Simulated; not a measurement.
# CaIn2Ge2, a composed functional: a self-consistent calculation at fixed positions

Program: an electronic-structure code (development build), plane waves with its own PAW datasets. The cell is a known structure type with other elements put in, then strained and with its atoms displaced. It was generated, and needn't be a real material.

## Input

Lengths are in Å, energies in eV and positions fractional. Keys for the starting density, mixing and convergence are left out.

```yaml
crystal:
  lattice:
    - [4.475898, -0.020694, 0.018953]
    - [-2.255871, 3.814561, -0.129096]
    - [0.032572, -0.237381, 7.930036]
  atoms:
    - { symbol: Ca, position: [0.985381, 0.004508, 0.007857] }
    - { symbol: In, position: [0.303977, 0.644192, 0.63616] }
    - { symbol: In, position: [0.661087, 0.333644, 0.381376] }
    - { symbol: Ge, position: [0.310144, 0.659568, 0.264013] }
    - { symbol: Ge, position: [0.67531, 0.327489, 0.731045] }
kpoints:
  mp_grid: { grid: [5, 5, 3], shift: [0.0, 0.5, 0.5] }
magnetization:
  spin_polarized: false
scf:
  occupations: { method: fermi_dirac }
  lower_state_search: "off"
hamiltonian:
  pseudopotentials: { kind: paw }
  xc: { exchange: slater, correlation: vwn5 }
basis:
  ecutwfc: 420
```

## Result

- Free energy: -21121.4158 eV per cell, -4224.2832 eV per atom (its zero depends on the PAW datasets)
- Energy extrapolated to zero smearing: -21121.4041 eV per cell
- Valence electrons: 64
- k-points at the start of the run: 38
- Spin: not polarised

Electrons near each atom are the smooth valence density's integral over a sphere (radii in Å: Ca 1.40, In 1.40, Ge 1.40). The spheres may overlap, only waves up to 11 Å⁻¹ are summed, and the values aren't ionic charges.

| Atom | Electrons |
|---|---|
| Ca 1 | 8.33 |
| In 2 | 11.56 |
| In 3 | 11.52 |
| Ge 4 | 12.95 |
| Ge 5 | 13.02 |

Long-wave Fourier components of the smooth valence density, as its integral over the cell times exp(-iG·r), in electrons:

| h k l | d, Å | Re | Im |
|---|---|---|---|
| 0 0 1 | 7.918 | -10.3 | 0.41 |
| 0 0 2 | 3.959 | -15.7 | -1.28 |
| 1 -1 0 | 3.872 | -15.4 | 0.38 |
| 1 0 0 | 3.841 | -10.3 | -0.66 |
| 0 1 0 | 3.799 | -14.6 | -1.34 |
| 1 -1 1 | 3.531 | 20.0 | 0.90 |
| 0 1 -1 | 3.510 | 5.85 | 1.80 |
| 1 0 -1 | 3.489 | 20.4 | 0.52 |
| 1 -1 -1 | 3.427 | 6.62 | 2.77 |
| 1 0 1 | 3.424 | 4.01 | 0.01 |
| 0 1 1 | 3.346 | 21.3 | 0.54 |
| 0 1 -2 | 2.829 | 6.41 | -1.58 |
| 1 -1 2 | 2.822 | 25.3 | -0.49 |
| 1 0 -2 | 2.791 | 21.8 | 3.86 |

This state isn't known to be the ground state.
